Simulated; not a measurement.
# Ni2O8Mn4, r2SCAN +U: a self-consistent calculation at fixed positions

Program: an electronic-structure code (development build), plane waves with its own PAW datasets. The cell is a known structure type with other elements put in, at an estimated volume. It was generated, and needn't be a real material.

## Input

Lengths are in Å, energies in eV and positions fractional. Keys for the starting density, mixing and convergence are left out.

```yaml
crystal:
  lattice:
    - [0.0, 4.09358434, 4.09358434]
    - [4.09358434, 0.0, 4.09358434]
    - [4.09358434, 4.09358434, 0.0]
  atoms:
    - { symbol: Ni, position: [0.0, 0.0, 0.0] }
    - { symbol: Ni, position: [0.25, 0.25, 0.25] }
    - { symbol: O, position: [0.382, 0.382, 0.382] }
    - { symbol: O, position: [0.396, 0.868, 0.868] }
    - { symbol: O, position: [0.382, 0.382, 0.854] }
    - { symbol: O, position: [0.868, 0.396, 0.868] }
    - { symbol: O, position: [0.854, 0.382, 0.382] }
    - { symbol: O, position: [0.868, 0.868, 0.868] }
    - { symbol: O, position: [0.382, 0.854, 0.382] }
    - { symbol: O, position: [0.868, 0.868, 0.396] }
    - { symbol: Mn, position: [0.625, 0.625, 0.625] }
    - { symbol: Mn, position: [0.125, 0.625, 0.625] }
    - { symbol: Mn, position: [0.625, 0.625, 0.125] }
    - { symbol: Mn, position: [0.625, 0.125, 0.625] }
kpoints:
  mp_grid: { grid: [4, 4, 4], shift: [0.0, 0.0, 0.0] }
magnetization:
  spin_polarized: false
scf:
  occupations: { method: cold, width: 0.0316 }
  lower_state_search: "off"
hamiltonian:
  pseudopotentials: { kind: paw }
  xc: r2scan
  hubbard:
    projectors: all-electron-ortho-atomic
    sites:
      - { species: Mn, l: d, u_eff: 1.23 }
      - { species: Ni, l: d, u_eff: 3.07 }
basis:
  ecutwfc: 500
```

## Result

- Free energy: -31841.9750 eV per cell, -2274.4268 eV per atom (its zero depends on the PAW datasets)
- Energy extrapolated to zero smearing: -31841.9758 eV per cell
- Valence electrons: 144
- k-points at the start of the run: 8
- Spin: not polarised

Electrons near each atom are the smooth valence density's integral over a sphere (radii in Å: Ni 1.38, O 0.95, Mn 1.40). The spheres may overlap, only waves up to 11 Å⁻¹ are summed, and the values aren't ionic charges.

| Atom | Electrons |
|---|---|
| Ni 1 | 18.36 |
| Ni 2 | 18.36 |
| O 3 | 5.74 |
| O 4 | 5.74 |
| O 5 | 5.74 |
| O 6 | 5.74 |
| O 7 | 5.74 |
| O 8 | 5.74 |
| O 9 | 5.74 |
| O 10 | 5.74 |
| Mn 11 | 15.25 |
| Mn 12 | 15.25 |
| Mn 13 | 15.25 |
| Mn 14 | 15.25 |

Eigenvalues of the Hubbard occupation matrices (for one spin):

- Ni 1 3d: 0.76 0.76 0.76 0.98 0.98
- Ni 2 3d: 0.76 0.76 0.76 0.98 0.98
- Mn 11 3d: 0.28 0.28 0.68 0.68 0.79
- Mn 12 3d: 0.28 0.28 0.68 0.68 0.79
- Mn 13 3d: 0.28 0.28 0.68 0.68 0.79
- Mn 14 3d: 0.28 0.28 0.68 0.68 0.79

Long-wave Fourier components of the smooth valence density, as its integral over the cell times exp(-iG·r), in electrons:

| h k l | d, Å | Re | Im |
|---|---|---|---|
| 0 0 1 | 4.727 | -4.00 | 4.00 |
| 0 1 0 | 4.727 | -4.00 | 4.00 |
| 1 0 0 | 4.727 | -4.00 | 4.00 |
| 1 1 1 | 4.727 | -4.00 | -4.00 |
| 0 1 -1 | 2.895 | 26.8 | 0.00 |
| 1 0 -1 | 2.895 | 26.8 | 0.00 |
| 1 1 2 | 2.895 | 26.8 | 0.00 |
| 1 -1 0 | 2.895 | 26.8 | 0.00 |
| 1 2 1 | 2.895 | 26.8 | 0.00 |
| 2 1 1 | 2.895 | 26.8 | 0.00 |
| 0 1 2 | 2.469 | 24.5 | 24.5 |
| 0 2 1 | 2.469 | 24.5 | 24.5 |
| 1 0 2 | 2.469 | 24.5 | 24.5 |
| 1 -1 1 | 2.469 | 24.5 | -24.5 |

A later search on this cell and these settings reached a state 2.3 meV per atom lower, so the state above isn't the ground state.
